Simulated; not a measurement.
# PLiS4Zn, PBE: a self-consistent calculation at fixed positions

Program: an electronic-structure code (development build), plane waves with its own PAW datasets. The cell is a slab in vacuum. It was generated, and needn't be a real material.

## Input

Lengths are in Å, energies in eV and positions fractional. Keys for the starting density, mixing and convergence are left out.

```yaml
crystal:
  lattice:
    - [5.605949, 0.0, 0.0]
    - [-2.488459, -5.288075, 0.0]
    - [0.0, 0.0, 14.628032]
  atoms:
    - { symbol: P, position: [0.399169, 0.535185, 0.160765] }
    - { symbol: Li, position: [0.728625, 0.179478, 0.241079] }
    - { symbol: S, position: [0.182054, 0.567491, 0.057795] }
    - { symbol: S, position: [0.460453, 0.238359, 0.123733] }
    - { symbol: S, position: [0.766158, 0.826619, 0.189806] }
    - { symbol: S, position: [0.182337, 0.499954, 0.269832] }
    - { symbol: Zn, position: [0.060956, 0.890801, 0.078622] }
kpoints:
  mp_grid: { grid: [4, 4, 1], shift: [0.0, 0.0, 0.0] }
magnetization:
  spin_polarized: false
scf:
  occupations: { method: fermi_dirac }
  lower_state_search: "off"
hamiltonian:
  pseudopotentials: { kind: paw }
  xc: pbe
basis:
  ecutwfc: 420
```

## Result

- Free energy: -7890.6072 eV per cell, -1127.2296 eV per atom (its zero depends on the PAW datasets)
- Energy extrapolated to zero smearing: -7890.6071 eV per cell
- Valence electrons: 44
- k-points at the start of the run: 10
- Spin: not polarised

Electrons near each atom are the smooth valence density's integral over a sphere (radii in Å: P 1.39, Li 1.40, S 1.32, Zn 1.40). The spheres may overlap, only waves up to 11 Å⁻¹ are summed, and the values aren't ionic charges.

| Atom | Electrons |
|---|---|
| P 1 | 5.86 |
| Li 2 | 2.77 |
| S 3 | 5.54 |
| S 4 | 5.56 |
| S 5 | 5.50 |
| S 6 | 5.52 |
| Zn 7 | 11.30 |

Long-wave Fourier components of the smooth valence density, as its integral over the cell times exp(-iG·r), in electrons:

| h k l | d, Å | Re | Im |
|---|---|---|---|
| 0 0 1 | 14.628 | 24.0 | -29.8 |
| 0 0 2 | 7.314 | -3.24 | -24.3 |
| 0 1 0 | 5.288 | -0.93 | 6.59 |
| 1 0 0 | 5.072 | 6.31 | -8.59 |
| 0 1 1 | 4.973 | 5.81 | 7.65 |
| 0 1 -1 | 4.973 | 0.10 | 4.05 |
| 0 0 3 | 4.876 | -6.19 | -9.31 |
| 1 -1 0 | 4.829 | 4.45 | -1.39 |
| 1 0 1 | 4.792 | 2.01 | -8.51 |
| 1 0 -1 | 4.792 | 8.74 | -4.56 |
| 1 -1 1 | 4.586 | 6.05 | -9.81 |
| 1 -1 -1 | 4.586 | 2.28 | -3.43 |
| 0 1 2 | 4.285 | 9.14 | -0.51 |
| 0 1 -2 | 4.285 | -0.74 | 7.68 |

This state isn't known to be the ground state.
